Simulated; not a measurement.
# Cu2S4GeHg, r2SCAN with spin-orbit coupling: a self-consistent calculation at fixed positions

Program: an electronic-structure code (development build), plane waves with its own PAW datasets. The cell is a crystal's, with a point defect. It was generated, and needn't be a real material.

## Input

Lengths are in Å, energies in eV and positions fractional. Keys for the starting density, mixing and convergence are left out.

```yaml
crystal:
  lattice:
    - [-0.013681, 5.571192, 0.108574]
    - [5.483737, -0.013681, -0.01014]
    - [2.744768, 2.674458, -5.286181]
  atoms:
    - { symbol: Cu, position: [0.394592, 0.400211, 0.749022], spin: 1, spin_axis: [0.42038, 0.40962, -0.80962] }
    - { symbol: S, position: [0.593846, 0.135944, 0.245134] }
    - { symbol: S, position: [0.844088, 0.880972, 0.765969] }
    - { symbol: S, position: [0.146051, 0.588232, 0.260092] }
    - { symbol: Ge, position: [0.485959, 0.468696, 0.013401] }
    - { symbol: Hg, position: [0.021449, 0.992347, 0.987671] }
    - { symbol: S, position: [0.762009, 0.255021, 0.486863] }
    - { symbol: Cu, position: [0.250469, 0.731768, 0.519025], spin: 1, spin_axis: [0.42038, 0.40962, -0.80962] }
kpoints:
  mp_grid: { grid: [4, 4, 4], shift: [0.0, 0.0, 0.5] }
magnetization:
  noncollinear: true
  spin_orbit: true
scf:
  occupations: { method: fermi_dirac, width: 0.0801 }
hamiltonian:
  pseudopotentials: { kind: paw_fr }
  xc: r2scan
basis:
  ecutwfc: 500
```

## Result

- Free energy: -34980.7881 eV per cell, -4372.5985 eV per atom (its zero depends on the PAW datasets)
- Energy extrapolated to zero smearing: -34980.7488 eV per cell
- Valence electrons: 96
- k-points at the start of the run: 64
- Spin: spinor wavefunctions, with every site's spin moment under 0.01 μB

Electrons near each atom are the smooth valence density's integral over a sphere (radii in Å: Cu 1.40, S 1.32, Ge 1.40, Hg 1.40). The spheres may overlap, only waves up to 11 Å⁻¹ are summed, and the values aren't ionic charges.

| Atom | Electrons |
|---|---|
| Cu 1 | 18.83 |
| S 2 | 5.50 |
| S 3 | 5.43 |
| S 4 | 5.43 |
| Ge 5 | 13.45 |
| Hg 6 | 18.78 |
| S 7 | 5.26 |
| Cu 8 | 18.49 |

Long-wave Fourier components of the smooth valence density, as the integral over the cell of the density times exp(-iG·r), in electrons:

| h k l | d, Å | Re | Im |
|---|---|---|---|
| 0 0 1 | 5.332 | 7.55 | 14.8 |
| 1 0 0 | 5.017 | -7.14 | -24.0 |
| 0 1 1 | 4.884 | 11.0 | -21.7 |
| 0 1 0 | 4.870 | -8.62 | 2.95 |
| 1 0 1 | 4.859 | 12.6 | 2.25 |
| 1 -1 0 | 3.917 | 18.7 | -0.06 |
| 1 1 1 | 3.898 | -5.93 | 7.10 |
| 1 -1 -1 | 3.203 | 41.6 | -27.2 |
| 1 1 0 | 3.184 | 43.3 | 25.8 |
| 1 -1 1 | 3.112 | 38.8 | 16.2 |
| 1 1 2 | 3.110 | 36.2 | -22.0 |
| 1 0 -1 | 3.051 | -5.54 | 17.6 |
| 0 1 2 | 2.988 | 14.5 | 21.7 |
| 0 1 -1 | 2.978 | 1.13 | -5.12 |

This state isn't known to be the ground state.
